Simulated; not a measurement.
# RuHgBr3, r2SCAN: a self-consistent calculation at fixed positions

Program: an electronic-structure code (development build), plane waves with its own PAW datasets. The cell is a known structure type with other elements put in, at an estimated volume. It was generated, and needn't be a real material.

## Input

Lengths are in Å, energies in eV and positions fractional. Keys for the starting density, mixing and convergence are left out.

```yaml
crystal:
  lattice:
    - [5.402865, 0.0, 0.0]
    - [0.0, 5.402865, 0.0]
    - [0.0, 0.0, 5.402865]
  atoms:
    - { symbol: Ru, position: [0.0, 0.0, 0.0] }
    - { symbol: Hg, position: [0.5, 0.5, 0.5] }
    - { symbol: Br, position: [0.0, 0.5, 0.5] }
    - { symbol: Br, position: [0.5, 0.0, 0.5] }
    - { symbol: Br, position: [0.5, 0.5, 0.0] }
kpoints:
  mp_grid: { grid: [4, 4, 4], shift: [0.0, 0.0, 0.0] }
magnetization:
  spin_polarized: false
scf:
  occupations: { method: tetrahedron }
  lower_state_search: "off"
hamiltonian:
  pseudopotentials: { kind: paw }
  xc: r2scan
basis:
  ecutwfc: 500
```

## Result

- Free energy: -28091.9104 eV per cell, -5618.3821 eV per atom (its zero depends on the PAW datasets)
- Valence electrons: 57
- k-points at the start of the run: 10
- Spin: not polarised

Electrons near each atom are the smooth valence density's integral over a sphere (radii in Å: Ru 1.40, Hg 1.40, Br 1.40). The spheres may overlap, only waves up to 11 Å⁻¹ are summed, and the values aren't ionic charges.

| Atom | Electrons |
|---|---|
| Ru 1 | 14.34 |
| Hg 2 | 18.54 |
| Br 3 | 6.08 |
| Br 4 | 6.08 |
| Br 5 | 6.08 |

Long-wave Fourier components of the smooth valence density, as its integral over the cell times exp(-iG·r), in electrons:

| h k l | d, Å | Re | Im |
|---|---|---|---|
| 0 0 1 | 5.403 | -8.95 | 0.00 |
| 0 1 0 | 5.403 | -8.95 | 0.00 |
| 1 0 0 | 5.403 | -8.95 | 0.00 |
| 0 1 1 | 3.820 | 21.9 | 0.00 |
| 0 1 -1 | 3.820 | 21.9 | 0.00 |
| 1 0 1 | 3.820 | 21.9 | 0.00 |
| 1 0 -1 | 3.820 | 21.9 | 0.00 |
| 1 1 0 | 3.820 | 21.9 | 0.00 |
| 1 -1 0 | 3.820 | 21.9 | 0.00 |
| 1 1 1 | 3.119 | 6.25 | 0.00 |
| 1 1 -1 | 3.119 | 6.25 | 0.00 |
| 1 -1 1 | 3.119 | 6.25 | 0.00 |
| 1 -1 -1 | 3.119 | 6.25 | 0.00 |
| 0 0 2 | 2.701 | 27.1 | 0.00 |

This state isn't known to be the ground state.
